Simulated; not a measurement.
# O3Cu2Sr, PBE: a self-consistent calculation at fixed positions

Program: an electronic-structure code (development build), plane waves with its own PAW datasets. The cell is strained, with displaced atoms. It was generated, and needn't be a real material.

## Input

Lengths are in Å, energies in eV and positions fractional. Keys for the starting density, mixing and convergence are left out.

```yaml
crystal:
  lattice:
    - [3.986973, 4.7e-05, 0.024077]
    - [1.993417, -5.775224, 0.059373]
    - [-0.02139, 0.028595, -3.514487]
  atoms:
    - { symbol: O, position: [0.476814, 0.016275, 0.99397] }
    - { symbol: Cu, position: [0.346109, 0.314481, 0.007644] }
    - { symbol: Cu, position: [0.68358, 0.659786, 0.978645] }
    - { symbol: O, position: [0.175718, 0.650739, 0.022389] }
    - { symbol: O, position: [0.858916, 0.326086, 0.030394] }
    - { symbol: Sr, position: [0.025633, 0.983652, 0.537085] }
kpoints:
  mp_grid: { grid: [5, 3, 5], shift: [0.5, 0.0, 0.5] }
magnetization:
  spin_polarized: false
scf:
  occupations: { method: fermi_dirac }
  lower_state_search: "off"
hamiltonian:
  pseudopotentials: { kind: paw }
  xc: pbe
basis:
  ecutwfc: 420
```

## Result

- Free energy: -18496.9670 eV per cell, -3082.8278 eV per atom (its zero depends on the PAW datasets)
- Energy extrapolated to zero smearing: -18496.9320 eV per cell
- Valence electrons: 66
- k-points at the start of the run: 38
- Spin: not polarised

Electrons near each atom are the smooth valence density's integral over a sphere (radii in Å: O 0.95, Cu 1.40, Sr 1.40). The spheres may overlap, only waves up to 11 Å⁻¹ are summed, and the values aren't ionic charges.

| Atom | Electrons |
|---|---|
| O 1 | 5.74 |
| Cu 2 | 19.50 |
| Cu 3 | 18.86 |
| O 4 | 5.64 |
| O 5 | 5.63 |
| Sr 6 | 8.14 |

Long-wave Fourier components of the smooth valence density, as its integral over the cell times exp(-iG·r), in electrons:

| h k l | d, Å | Re | Im |
|---|---|---|---|
| 0 1 0 | 5.775 | -8.77 | -1.52 |
| 1 0 0 | 3.769 | -9.04 | -0.84 |
| 1 1 0 | 3.768 | -11.9 | -0.52 |
| 0 0 1 | 3.514 | 39.8 | 1.18 |
| 0 1 -1 | 3.024 | -15.4 | -3.63 |
| 0 1 1 | 2.980 | -20.4 | -1.13 |
| 0 2 0 | 2.887 | -11.0 | -3.17 |
| 1 -1 0 | 2.770 | 19.0 | -5.46 |
| 1 2 0 | 2.769 | 19.2 | 2.03 |
| 1 1 -1 | 2.592 | -20.8 | 0.68 |
| 1 0 -1 | 2.578 | -14.5 | 1.05 |
| 1 0 1 | 2.562 | -18.2 | 0.28 |
| 1 1 1 | 2.549 | -16.8 | -0.31 |
| 0 2 -1 | 2.249 | -18.2 | -5.03 |

This state isn't known to be the ground state.
